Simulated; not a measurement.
# Pt4Sr, r2SCAN: a self-consistent calculation at fixed positions

Program: an electronic-structure code (development build), plane waves with its own PAW datasets. The cell is a crystal's, with a point defect. It was generated, and needn't be a real material.

## Input

Lengths are in Å, energies in eV and positions fractional. Keys for the starting density, mixing and convergence are left out.

```yaml
crystal:
  lattice:
    - [5.545599, -0.008016, -0.051639]
    - [-2.779742, 4.798085, 0.110096]
    - [-0.041755, 0.078687, 4.476198]
  atoms:
    - { symbol: Pt, position: [0.516982, 0.007996, 0.482994] }
    - { symbol: Pt, position: [0.501116, 0.509954, 0.532143] }
    - { symbol: Pt, position: [0.367732, 0.709155, 0.961644] }
    - { symbol: Pt, position: [0.648165, 0.361356, 0.961] }
    - { symbol: Sr, position: [0.029913, 0.004774, 0.979165] }
kpoints:
  mp_grid: { grid: [4, 4, 4], shift: [0.5, 0.0, 0.0] }
magnetization:
  spin_polarized: false
scf:
  occupations: { method: fermi_dirac, width: 0.0163 }
  lower_state_search: "off"
hamiltonian:
  pseudopotentials: { kind: paw }
  xc: r2scan
basis:
  ecutwfc: 500
```

## Result

- Free energy: -53702.6655 eV per cell, -10740.5331 eV per atom (its zero depends on the PAW datasets)
- Energy extrapolated to zero smearing: -53702.6629 eV per cell
- Valence electrons: 82
- k-points at the start of the run: 32
- Spin: not polarised

Electrons near each atom are the smooth valence density's integral over a sphere (radii in Å: Pt 1.40, Sr 1.40). The spheres may overlap, only waves up to 11 Å⁻¹ are summed, and the values aren't ionic charges.

| Atom | Electrons |
|---|---|
| Pt 1 | 16.93 |
| Pt 2 | 17.08 |
| Pt 3 | 16.98 |
| Pt 4 | 17.02 |
| Sr 5 | 8.04 |

Long-wave Fourier components of the smooth valence density, as its integral over the cell times exp(-iG·r), in electrons:

| h k l | d, Å | Re | Im |
|---|---|---|---|
| 1 -1 0 | 4.804 | -4.53 | -1.43 |
| 1 0 0 | 4.795 | -40.9 | 1.27 |
| 0 1 0 | 4.792 | -6.23 | 2.95 |
| 0 0 1 | 4.473 | 6.17 | 9.07 |
| 1 -1 -1 | 3.330 | -4.03 | -5.78 |
| 0 1 1 | 3.329 | -6.06 | -3.49 |
| 1 0 1 | 3.273 | 13.5 | -5.59 |
| 1 0 -1 | 3.268 | 13.4 | 2.49 |
| 1 -1 1 | 3.220 | -3.07 | -1.53 |
| 0 1 -1 | 3.214 | -4.53 | 7.44 |
| 2 -1 0 | 2.772 | 22.6 | -1.12 |
| 1 -2 0 | 2.771 | 2.60 | 6.10 |
| 1 1 0 | 2.765 | 22.7 | -5.26 |
| 2 -2 0 | 2.402 | 8.95 | -5.03 |

This state isn't known to be the ground state.
